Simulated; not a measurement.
# B4Si2W, r2SCAN: a self-consistent calculation at fixed positions

Program: an electronic-structure code (development build), plane waves with its own PAW datasets. The cell is a stack of two films. It was generated, and needn't be a real material.

## Input

Lengths are in Å, energies in eV and positions fractional. Keys for the starting density, mixing and convergence are left out.

```yaml
crystal:
  lattice:
    - [2.761837, -0.003171, 0.020892]
    - [0.837918, -3.767059, -0.00986]
    - [0.055184, 0.029753, 7.090988]
  atoms:
    - { symbol: B, position: [0.336405, 0.929162, 0.058135] }
    - { symbol: B, position: [0.797205, 0.940593, 0.247796] }
    - { symbol: B, position: [0.810725, 0.449054, 0.112663] }
    - { symbol: B, position: [0.317068, 0.452704, 0.308629] }
    - { symbol: Si, position: [0.474237, 0.225857, 0.711139] }
    - { symbol: Si, position: [0.7074, 0.672465, 0.887913] }
    - { symbol: W, position: [0.158095, 0.791822, 0.502147] }
kpoints:
  mp_grid: { grid: [7, 5, 3], shift: [0.5, 0.0, 0.5] }
magnetization:
  spin_polarized: false
scf:
  occupations: { method: fermi_dirac }
hamiltonian:
  pseudopotentials: { kind: paw }
  xc: r2scan
basis:
  ecutwfc: 500
```

## Result

- Free energy: -12291.7691 eV per cell, -1755.9670 eV per atom (its zero depends on the PAW datasets)
- Energy extrapolated to zero smearing: -12291.7277 eV per cell
- Valence electrons: 34
- k-points at the start of the run: 53
- Spin: not polarised

Electrons near each atom are the smooth valence density's integral over a sphere (radii in Å: B 1.15, Si 1.40, W 1.40). The spheres may overlap, only waves up to 11 Å⁻¹ are summed, and the values aren't ionic charges.

| Atom | Electrons |
|---|---|
| B 1 | 3.10 |
| B 2 | 3.01 |
| B 3 | 3.03 |
| B 4 | 3.16 |
| Si 5 | 3.71 |
| Si 6 | 4.44 |
| W 7 | 13.03 |

Long-wave Fourier components of the smooth valence density, as its integral over the cell times exp(-iG·r), in electrons:

| h k l | d, Å | Re | Im |
|---|---|---|---|
| 0 0 1 | 7.090 | -7.17 | -2.32 |
| 0 1 0 | 3.766 | 1.61 | 9.10 |
| 0 0 2 | 3.545 | 6.30 | -1.01 |
| 0 1 -1 | 3.338 | -2.50 | -6.50 |
| 0 1 1 | 3.314 | -1.32 | -5.95 |
| 1 0 0 | 2.695 | 2.20 | -4.65 |
| 0 1 -2 | 2.592 | 2.28 | 7.53 |
| 0 1 2 | 2.570 | 1.12 | 5.86 |
| 1 0 1 | 2.533 | -3.15 | 5.09 |
| 1 0 -1 | 2.505 | -3.47 | 6.20 |
| 1 1 0 | 2.461 | 4.85 | 1.82 |
| 0 0 3 | 2.363 | -4.34 | -0.04 |
| 1 1 1 | 2.332 | -4.69 | -3.94 |
| 1 1 -1 | 2.317 | -5.95 | -3.51 |

This state isn't known to be the ground state.
